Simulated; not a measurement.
# O4K2F2S2, r2SCAN: a self-consistent calculation at fixed positions

Program: an electronic-structure code (development build), plane waves with its own PAW datasets. The cell is strained, with displaced atoms. It was generated, and needn't be a real material.

## Input

Lengths are in Å, energies in eV and positions fractional. Keys for the starting density, mixing and convergence are left out.

```yaml
crystal:
  lattice:
    - [6.898019, -0.013767, -0.042432]
    - [-0.011198, 5.548264, -0.056009]
    - [-1.432515, -0.041076, 4.253717]
  atoms:
    - { symbol: O, position: [0.672603, 0.017724, 0.340325] }
    - { symbol: O, position: [0.315014, 0.533342, 0.672238] }
    - { symbol: O, position: [0.325883, 0.934486, 0.681279] }
    - { symbol: O, position: [0.678404, 0.441783, 0.276015] }
    - { symbol: K, position: [0.268159, 0.285079, 0.116221] }
    - { symbol: K, position: [0.715136, 0.783699, 0.872046] }
    - { symbol: F, position: [0.891452, 0.280924, 0.805838] }
    - { symbol: F, position: [0.10542, 0.720356, 0.186203] }
    - { symbol: S, position: [0.81166, 0.213683, 0.362352] }
    - { symbol: S, position: [0.169701, 0.75498, 0.574358] }
kpoints:
  mp_grid: { grid: [3, 3, 4], shift: [0.5, 0.0, 0.0] }
magnetization:
  spin_polarized: false
scf:
  occupations: { method: fermi_dirac }
  lower_state_search: "off"
hamiltonian:
  pseudopotentials: { kind: paw }
  xc: r2scan
basis:
  ecutwfc: 500
```

## Result

- Free energy: -8791.8521 eV per cell, -879.1852 eV per atom (its zero depends on the PAW datasets)
- Energy extrapolated to zero smearing: -8791.8521 eV per cell
- Valence electrons: 68
- k-points at the start of the run: 19
- Spin: not polarised

Electrons near each atom are the smooth valence density's integral over a sphere (radii in Å: O 0.95, K 1.40, F 0.96, S 1.32). The spheres may overlap, only waves up to 11 Å⁻¹ are summed, and the values aren't ionic charges.

| Atom | Electrons |
|---|---|
| O 1 | 5.99 |
| O 2 | 5.83 |
| O 3 | 6.01 |
| O 4 | 5.81 |
| K 5 | 7.87 |
| K 6 | 7.87 |
| F 7 | 6.70 |
| F 8 | 6.80 |
| S 9 | 7.55 |
| S 10 | 8.04 |

Long-wave Fourier components of the smooth valence density, as its integral over the cell times exp(-iG·r), in electrons:

| h k l | d, Å | Re | Im |
|---|---|---|---|
| 1 0 0 | 6.524 | 1.95 | 0.06 |
| 0 1 0 | 5.547 | -1.55 | 0.83 |
| 1 -1 0 | 4.248 | -8.53 | 4.48 |
| 0 0 1 | 4.244 | -0.09 | -0.69 |
| 1 0 -1 | 4.244 | -1.89 | 1.51 |
| 1 1 0 | 4.205 | 4.44 | 3.43 |
| 0 1 -1 | 3.405 | 2.39 | -2.88 |
| 1 1 -1 | 3.393 | -21.8 | 0.08 |
| 1 -1 -1 | 3.348 | 19.4 | 0.15 |
| 0 1 1 | 3.338 | -8.00 | -0.12 |
| 2 0 0 | 3.262 | -22.3 | -1.56 |
| 1 0 1 | 3.123 | 7.65 | 0.59 |
| 2 0 -1 | 3.123 | 18.9 | -1.00 |
| 2 -1 0 | 2.825 | -12.6 | -1.16 |

This state isn't known to be the ground state.
